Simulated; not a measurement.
# O6Li3Si2, a composed functional: a self-consistent calculation at fixed positions

Program: an electronic-structure code (development build), plane waves with its own PAW datasets. The cell is a crystal's, with a point defect. It was generated, and needn't be a real material.

## Input

Lengths are in Å, energies in eV and positions fractional. Keys for the starting density, mixing and convergence are left out.

```yaml
crystal:
  lattice:
    - [0.000788, 5.365904, -0.004967]
    - [4.624362, -2.682269, 0.00459]
    - [-0.002104, 0.004304, -4.644453]
  atoms:
    - { symbol: O, position: [0.436469, 0.250115, 0.567318] }
    - { symbol: O, position: [0.524799, 0.685907, 0.030385] }
    - { symbol: O, position: [0.160618, 0.718018, 0.524423] }
    - { symbol: O, position: [0.824009, 0.26643, 0.046849] }
    - { symbol: O, position: [0.090965, 0.013739, 0.138709] }
    - { symbol: O, position: [0.914459, 0.985657, 0.635746] }
    - { symbol: Li, position: [0.511895, 0.36601, 0.020002] }
    - { symbol: Li, position: [0.541916, 0.696717, 0.493648] }
    - { symbol: Li, position: [0.788099, 0.307112, 0.513269] }
    - { symbol: Si, position: [0.17817, 0.979236, 0.510857] }
    - { symbol: Si, position: [0.833277, 0.998173, 0.977603] }
kpoints:
  mp_grid: { grid: [4, 4, 4], shift: [0.0, 0.5, 0.5] }
magnetization:
  spin_polarized: false
scf:
  occupations: { method: fermi_dirac }
  lower_state_search: "off"
hamiltonian:
  pseudopotentials: { kind: paw }
  xc: { exchange: r2scan, correlation: pbe }
basis:
  ecutwfc: 500
```

## Result

- Free energy: -5312.7553 eV per cell, -482.9778 eV per atom (its zero depends on the PAW datasets)
- Energy extrapolated to zero smearing: -5312.6774 eV per cell
- Valence electrons: 53
- k-points at the start of the run: 32
- Spin: not polarised

Electrons near each atom are the smooth valence density's integral over a sphere (radii in Å: O 0.95, Li 1.40, Si 1.40). The spheres may overlap, only waves up to 11 Å⁻¹ are summed, and the values aren't ionic charges.

| Atom | Electrons |
|---|---|
| O 1 | 6.04 |
| O 2 | 5.77 |
| O 3 | 6.05 |
| O 4 | 5.88 |
| O 5 | 5.97 |
| O 6 | 6.12 |
| Li 7 | 3.90 |
| Li 8 | 3.14 |
| Li 9 | 3.47 |
| Si 10 | 9.64 |
| Si 11 | 8.14 |

Long-wave Fourier components of the smooth valence density, as its integral over the cell times exp(-iG·r), in electrons:

| h k l | d, Å | Re | Im |
|---|---|---|---|
| 0 0 1 | 4.644 | -2.16 | 0.66 |
| 1 0 0 | 4.642 | 2.21 | 1.56 |
| 1 -1 0 | 4.641 | 6.50 | -1.00 |
| 0 1 0 | 4.625 | 7.97 | -1.84 |
| 1 -1 1 | 3.286 | 3.03 | 8.57 |
| 1 0 1 | 3.285 | -2.84 | 6.52 |
| 1 0 -1 | 3.281 | -0.43 | 7.88 |
| 1 -1 -1 | 3.280 | 3.07 | 7.15 |
| 0 1 -1 | 3.279 | -1.55 | -3.31 |
| 0 1 1 | 3.276 | -1.33 | -1.99 |
| 2 -1 0 | 2.683 | -11.3 | -1.81 |
| 1 1 0 | 2.674 | 16.3 | -0.94 |
| 1 -2 0 | 2.673 | 15.0 | -3.14 |
| 2 -1 1 | 2.325 | -6.40 | -9.34 |

This state isn't known to be the ground state.
